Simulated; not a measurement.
# F6K2Ir, r2SCAN: a self-consistent calculation at fixed positions

Program: an electronic-structure code (development build), plane waves with its own PAW datasets. The cell is strained, with displaced atoms. It was generated, and needn't be a real material.

## Input

Lengths are in Å, energies in eV and positions fractional. Keys for the starting density, mixing and convergence are left out.

```yaml
crystal:
  lattice:
    - [5.656196, -0.011786, 0.069759]
    - [-2.838305, 4.853414, -0.053971]
    - [0.056043, -0.01771, 4.500082]
  atoms:
    - { symbol: F, position: [0.170542, 0.851538, 0.2216] }
    - { symbol: F, position: [0.185691, 0.327723, 0.2074] }
    - { symbol: F, position: [0.679195, 0.864806, 0.216605] }
    - { symbol: F, position: [0.82968, 0.144377, 0.760195] }
    - { symbol: F, position: [0.315582, 0.178145, 0.788259] }
    - { symbol: F, position: [0.821041, 0.682703, 0.76156] }
    - { symbol: K, position: [0.322735, 0.693343, 0.727659] }
    - { symbol: K, position: [0.689583, 0.341308, 0.271109] }
    - { symbol: Ir, position: [0.962038, 0.964527, 0.970491] }
kpoints:
  mp_grid: { grid: [4, 4, 4], shift: [0.0, 0.0, 0.0] }
magnetization:
  spin_polarized: false
scf:
  occupations: { method: cold, width: 0.0434 }
  lower_state_search: "off"
hamiltonian:
  pseudopotentials: { kind: paw }
  xc: r2scan
basis:
  ecutwfc: 500
```

## Result

- Free energy: -19893.2193 eV per cell, -2210.3577 eV per atom (its zero depends on the PAW datasets)
- Energy extrapolated to zero smearing: -19893.2181 eV per cell
- Valence electrons: 77
- k-points at the start of the run: 36
- Spin: not polarised

Electrons near each atom are the smooth valence density's integral over a sphere (radii in Å: F 0.96, K 1.40, Ir 1.40). The spheres may overlap, only waves up to 11 Å⁻¹ are summed, and the values aren't ionic charges.

| Atom | Electrons |
|---|---|
| F 1 | 6.76 |
| F 2 | 6.73 |
| F 3 | 6.87 |
| F 4 | 6.85 |
| F 5 | 6.78 |
| F 6 | 7.01 |
| K 7 | 7.85 |
| K 8 | 7.84 |
| Ir 9 | 17.87 |

Long-wave Fourier components of the smooth valence density, as the integral over the cell of the density times exp(-iG·r), in electrons:

| h k l | d, Å | Re | Im |
|---|---|---|---|
| 1 -1 0 | 4.893 | 14.2 | 0.82 |
| 1 0 0 | 4.876 | 13.5 | 2.93 |
| 0 1 0 | 4.847 | 16.0 | 2.79 |
| 0 0 1 | 4.499 | 17.3 | 2.46 |
| 1 -1 1 | 3.354 | 12.6 | 3.61 |
| 1 0 1 | 3.336 | 10.5 | 2.66 |
| 0 1 -1 | 3.310 | 13.9 | -0.73 |
| 0 1 1 | 3.285 | 10.3 | 3.61 |
| 1 0 -1 | 3.278 | 11.7 | -1.25 |
| 1 -1 -1 | 3.271 | 13.9 | -2.54 |
| 2 -1 0 | 2.827 | 7.36 | 0.90 |
| 1 -2 0 | 2.811 | 7.53 | 2.55 |
| 1 1 0 | 2.801 | 7.05 | 4.67 |
| 2 -2 0 | 2.447 | -6.11 | -1.12 |

This state isn't known to be the ground state.
